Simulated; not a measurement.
# GeAg2Be4Ba, PBE: a self-consistent calculation at fixed positions

Program: an electronic-structure code (development build), plane waves with its own PAW datasets. The cell is a known structure type with other elements put in, at an estimated volume. It was generated, and needn't be a real material.

## Input

Lengths are in Å, energies in eV and positions fractional. Keys for the starting density, mixing and convergence are left out.

```yaml
crystal:
  lattice:
    - [-3.036397, 3.036397, 3.565142]
    - [3.036397, -3.036397, 3.565142]
    - [3.036397, 3.036397, -3.565142]
  atoms:
    - { symbol: Ge, position: [0.5, 0.5, 0.0] }
    - { symbol: Ag, position: [0.75, 0.25, 0.5] }
    - { symbol: Ag, position: [0.25, 0.75, 0.5] }
    - { symbol: Be, position: [0.5323, 0.5323, 0.3766] }
    - { symbol: Be, position: [0.4677, 0.8443, 0.0] }
    - { symbol: Be, position: [0.1557, 0.1557, 0.6234] }
    - { symbol: Be, position: [0.8443, 0.4677, 0.0] }
    - { symbol: Ba, position: [0.0, 0.0, 0.0] }
kpoints:
  mp_grid: { grid: [4, 4, 4], shift: [0.0, 0.0, 0.0] }
magnetization:
  spin_polarized: false
scf:
  occupations: { method: fermi_dirac, width: 0.0274 }
  lower_state_search: "off"
hamiltonian:
  pseudopotentials: { kind: paw }
  xc: pbe
basis:
  ecutwfc: 420
```

## Result

- Free energy: -25788.9909 eV per cell, -3223.6239 eV per atom (its zero depends on the PAW datasets)
- Energy extrapolated to zero smearing: -25788.9868 eV per cell
- Valence electrons: 70
- k-points at the start of the run: 13
- Spin: not polarised

Electrons near each atom are the smooth valence density's integral over a sphere (radii in Å: Ge 1.40, Ag 1.40, Be 1.31, Ba 1.40). The spheres may overlap, only waves up to 11 Å⁻¹ are summed, and the values aren't ionic charges.

| Atom | Electrons |
|---|---|
| Ge 1 | 13.69 |
| Ag 2 | 18.24 |
| Ag 3 | 18.24 |
| Be 4 | 2.19 |
| Be 5 | 2.19 |
| Be 6 | 2.19 |
| Be 7 | 2.19 |
| Ba 8 | 7.53 |

Long-wave Fourier components of the smooth valence density, as its integral over the cell times exp(-iG·r), in electrons:

| h k l | d, Å | Re | Im |
|---|---|---|---|
| 1 0 -1 | 4.623 | -6.77 | 0.00 |
| 0 1 0 | 4.623 | -6.77 | 0.00 |
| 0 1 -1 | 4.623 | -6.77 | 0.00 |
| 1 0 0 | 4.623 | -6.77 | 0.00 |
| 0 0 1 | 4.294 | -12.9 | 0.00 |
| 1 -1 0 | 4.294 | -12.9 | 0.00 |
| 1 1 -1 | 3.565 | -14.4 | 0.00 |
| 1 -1 1 | 3.036 | 37.1 | 0.00 |
| 1 -1 -1 | 3.036 | 37.1 | 0.00 |
| 0 2 -1 | 2.743 | 35.4 | 1.27 |
| 1 1 0 | 2.743 | 35.4 | -1.27 |
| 1 1 -2 | 2.743 | 35.4 | -1.27 |
| 2 0 -1 | 2.743 | 35.4 | 1.27 |
| 0 1 1 | 2.538 | -6.19 | 0.60 |

This state isn't known to be the ground state.
